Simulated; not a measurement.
# Na2Fe2Cl6, r2SCAN +U: a self-consistent calculation at fixed positions

Program: an electronic-structure code (development build), plane waves with its own PAW datasets. The cell is a known structure type with other elements put in, then strained and with its atoms displaced. It was generated, and needn't be a real material.

## Input

Lengths are in Å, energies in eV and positions fractional. Keys for the starting density, mixing and convergence are left out.

```yaml
crystal:
  lattice:
    - [6.703085, -0.004748, -0.100797]
    - [-3.447868, 1.788995, 6.138009]
    - [3.355655, -5.63519, 0.033244]
  atoms:
    - { symbol: Na, position: [0.145091, 0.435127, 0.176401] }
    - { symbol: Na, position: [0.888824, 0.592393, 0.872321] }
    - { symbol: Fe, position: [0.337665, 0.016897, 0.319489], spin: 4.0 }
    - { symbol: Fe, position: [0.630925, 0.985646, 0.688061], spin: 4.0 }
    - { symbol: Cl, position: [0.452476, 0.240963, 0.058963] }
    - { symbol: Cl, position: [0.089922, 0.232365, 0.704798] }
    - { symbol: Cl, position: [0.713289, 0.222896, 0.453362] }
    - { symbol: Cl, position: [0.556433, 0.784564, 0.958255] }
    - { symbol: Cl, position: [0.899021, 0.778115, 0.327581] }
    - { symbol: Cl, position: [0.25324, 0.744088, 0.581125] }
kpoints:
  mp_grid: { grid: [4, 3, 4], shift: [0.0, 0.0, 0.0] }
magnetization:
  spin_polarized: true
scf:
  occupations: { method: tetrahedron }
hamiltonian:
  pseudopotentials: { kind: paw }
  xc: r2scan
  hubbard:
    projectors: all-electron-ortho-atomic
    sites: [{ species: Fe, l: d, u: 5.29, j: 0.84 }]
basis:
  ecutwfc: 500
```

## Result

- Free energy: -18463.2133 eV per cell, -1846.3213 eV per atom (its zero depends on the PAW datasets)
- Valence electrons: 92
- k-points at the start of the run: 26
- Spin: collinear
- Total spin moment of the cell: about 8.0 μB

Electrons near each atom are the smooth valence density's integral over a sphere (radii in Å: Na 1.40, Fe 1.40, Cl 1.28). The spheres may overlap, only waves up to 11 Å⁻¹ are summed, and the values aren't ionic charges. The spin moments are the program's own, from other spheres that don't overlap.

| Atom | Electrons | Spin moment, μB |
|---|---|---|
| Na 1 | 8.26 | 0.00 |
| Na 2 | 8.38 | 0.00 |
| Fe 3 | 14.85 | 3.64 |
| Fe 4 | 14.91 | 3.64 |
| Cl 5 | 6.30 | 0.05 |
| Cl 6 | 6.25 | 0.04 |
| Cl 7 | 6.27 | 0.04 |
| Cl 8 | 6.28 | 0.05 |
| Cl 9 | 6.27 | 0.04 |
| Cl 10 | 6.30 | 0.03 |

Long-wave Fourier components of the smooth valence density, as its integral over the cell times exp(-iG·r), in electrons:

| h k l | d, Å | Re | Im |
|---|---|---|---|
| 0 1 0 | 6.111 | 18.5 | 0.87 |
| 1 -1 1 | 5.516 | -8.01 | -3.78 |
| 0 0 1 | 5.428 | -6.22 | -0.08 |
| 1 0 0 | 5.425 | -8.69 | -2.36 |
| 1 -1 0 | 4.967 | -19.8 | -0.81 |
| 1 0 1 | 4.855 | -18.9 | 0.50 |
| 0 1 -1 | 4.736 | -12.3 | -0.33 |
| 0 1 1 | 3.608 | -22.2 | 2.60 |
| 1 -2 1 | 3.607 | -27.9 | 1.05 |
| 1 1 0 | 3.515 | -28.8 | 3.28 |
| 2 -1 1 | 3.350 | 25.8 | 0.50 |
| 1 -1 2 | 3.278 | 27.7 | -1.75 |
| 1 0 -1 | 3.272 | 21.2 | 1.89 |
| 1 -2 0 | 3.152 | -10.4 | -0.76 |

This state isn't known to be the ground state.
